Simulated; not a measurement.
# Se4SnCdCu2, r2SCAN +U: a self-consistent calculation at fixed positions

Program: an electronic-structure code (development build), plane waves with its own PAW datasets. The cell is strained, with displaced atoms. It was generated, and needn't be a real material.

## Input

Lengths are in Å, energies in eV and positions fractional. Keys for the starting density, mixing and convergence are left out.

```yaml
crystal:
  lattice:
    - [-0.001169, 5.805046, -0.032974]
    - [5.819101, -0.001169, -0.026228]
    - [2.934601, 2.934168, -5.671181]
  atoms:
    - { symbol: Se, position: [0.353252, 0.350145, 0.747937] }
    - { symbol: Se, position: [0.576173, 0.113381, 0.340593] }
    - { symbol: Se, position: [0.859273, 0.885798, 0.740533] }
    - { symbol: Se, position: [0.103964, 0.579932, 0.278937] }
    - { symbol: Sn, position: [0.473257, 0.406934, 0.001249] }
    - { symbol: Cd, position: [0.976747, 0.057038, 0.990276] }
    - { symbol: Cu, position: [0.723886, 0.22415, 0.514944] }
    - { symbol: Cu, position: [0.210882, 0.751131, 0.530249] }
kpoints:
  mp_grid: { grid: [4, 4, 3], shift: [0.5, 0.5, 0.0] }
magnetization:
  spin_polarized: false
scf:
  occupations: { method: fermi_dirac, width: 0.0197 }
  lower_state_search: "off"
hamiltonian:
  pseudopotentials: { kind: paw }
  xc: r2scan
  hubbard:
    projectors: all-electron-ortho-atomic
    sites: [{ species: Cu, l: d, u_eff: 2.5 }]
basis:
  ecutwfc: 500
```

## Result

- Free energy: -49482.2198 eV per cell, -6185.2775 eV per atom (its zero depends on the PAW datasets)
- Energy extrapolated to zero smearing: -49482.2198 eV per cell
- Valence electrons: 136
- k-points at the start of the run: 24
- Spin: not polarised

Electrons near each atom are the smooth valence density's integral over a sphere (radii in Å: Se 1.40, Sn 1.40, Cd 1.40, Cu 1.40). The spheres may overlap, only waves up to 11 Å⁻¹ are summed, and the values aren't ionic charges.

| Atom | Electrons |
|---|---|
| Se 1 | 15.50 |
| Se 2 | 15.39 |
| Se 3 | 15.11 |
| Se 4 | 15.02 |
| Sn 5 | 12.26 |
| Cd 6 | 18.90 |
| Cu 7 | 19.08 |
| Cu 8 | 18.53 |

Eigenvalues of the Hubbard occupation matrices (for one spin):

- Cu 7 3d: 0.95 0.98 0.98 0.99 0.99
- Cu 8 3d: 0.98 0.99 0.99 0.99 0.99

Long-wave Fourier components of the smooth valence density, as its integral over the cell times exp(-iG·r), in electrons:

| h k l | d, Å | Re | Im |
|---|---|---|---|
| 0 0 1 | 5.641 | -16.7 | 8.23 |
| 0 1 1 | 5.191 | -0.49 | -2.03 |
| 1 0 1 | 5.186 | 7.61 | -0.71 |
| 0 1 0 | 5.153 | 10.2 | -16.2 |
| 1 0 0 | 5.138 | 6.48 | -1.46 |
| 1 -1 0 | 4.111 | -8.86 | 0.34 |
| 1 1 1 | 4.109 | -9.13 | -4.64 |
| 1 1 2 | 3.344 | 49.0 | -38.2 |
| 1 -1 1 | 3.325 | 55.5 | 48.4 |
| 1 -1 -1 | 3.320 | 59.4 | -32.1 |
| 1 1 0 | 3.299 | 36.8 | 55.3 |
| 1 0 2 | 3.173 | -2.34 | 0.46 |
| 0 1 2 | 3.172 | 21.0 | -5.71 |
| 0 1 -1 | 3.146 | 0.56 | -12.3 |

This state isn't known to be the ground state.
